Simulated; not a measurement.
# Te6Ta3, a composed functional: a self-consistent calculation at fixed positions

Program: an electronic-structure code (development build), plane waves with its own PAW datasets. The cell is a slab in vacuum. It was generated, and needn't be a real material.

## Input

Lengths are in Å, energies in eV and positions fractional. Keys for the starting density, mixing and convergence are left out.

```yaml
crystal:
  lattice:
    - [7.235528, 0.0, 0.0]
    - [-1.693134, 9.673515, 0.0]
    - [0.0, 0.0, 19.27899798]
  atoms:
    - { symbol: Te, position: [0.820733, 0.555055, 0.55910572] }
    - { symbol: Te, position: [0.933504, 0.231039, 0.49807492] }
    - { symbol: Ta, position: [0.269983, 0.265248, 0.44089428] }
    - { symbol: Ta, position: [0.674472, 0.665605, 0.46154768] }
    - { symbol: Te, position: [0.462449, 0.239139, 0.55865836] }
    - { symbol: Te, position: [0.313478, 0.551912, 0.49997882] }
    - { symbol: Ta, position: [0.94852, 0.969627, 0.45111698] }
    - { symbol: Te, position: [0.14517, 0.87741, 0.55782802] }
    - { symbol: Te, position: [0.62459, 0.906834, 0.50840657] }
kpoints:
  mp_grid: { grid: [3, 2, 1], shift: [0.0, 0.0, 0.0] }
magnetization:
  spin_polarized: false
scf:
  occupations: { method: fermi_dirac }
  lower_state_search: "off"
hamiltonian:
  pseudopotentials: { kind: paw }
  xc: { exchange: { pbe: 0.17, rpw86: 0.83 }, correlation: lyp }
efield:
  axis: 3
  dipole_correction: true
basis:
  ecutwfc: 420
```

## Result

- Free energy: -72046.7830 eV per cell, -8005.1981 eV per atom (its zero depends on the PAW datasets)
- Energy extrapolated to zero smearing: -72046.5929 eV per cell
- Valence electrons: 135
- k-points at the start of the run: 4
- Spin: not polarised

Electrons near each atom are the smooth valence density's integral over a sphere (radii in Å: Te 1.40, Ta 1.40). The spheres may overlap, only waves up to 11 Å⁻¹ are summed, and the values aren't ionic charges.

| Atom | Electrons |
|---|---|
| Te 1 | 14.16 |
| Te 2 | 14.17 |
| Ta 3 | 10.95 |
| Ta 4 | 11.16 |
| Te 5 | 14.04 |
| Te 6 | 14.07 |
| Ta 7 | 11.05 |
| Te 8 | 14.02 |
| Te 9 | 14.26 |

Long-wave Fourier components of the smooth valence density, as the integral over the cell of the density times exp(-iG·r), in electrons:

| h k l | d, Å | Re | Im |
|---|---|---|---|
| 0 0 1 | 19.279 | -128 | 6.21 |
| 0 1 0 | 9.674 | 2.34 | -0.48 |
| 0 0 2 | 9.639 | 108 | -11.1 |
| 0 1 1 | 8.646 | -4.03 | -1.83 |
| 0 1 -1 | 8.646 | -0.28 | 2.10 |
| 1 0 0 | 7.127 | 2.57 | 3.35 |
| 0 1 2 | 6.828 | 4.87 | 4.14 |
| 0 1 -2 | 6.828 | -1.56 | -2.61 |
| 1 0 1 | 6.685 | -2.70 | -5.51 |
| 1 0 -1 | 6.685 | -1.71 | -1.82 |
| 0 0 3 | 6.426 | -80.4 | 13.5 |
| 1 -1 0 | 6.278 | 25.7 | -0.02 |
| 1 -1 1 | 5.970 | -9.47 | -12.3 |
| 1 -1 -1 | 5.970 | -38.2 | 6.98 |

This state isn't known to be the ground state.
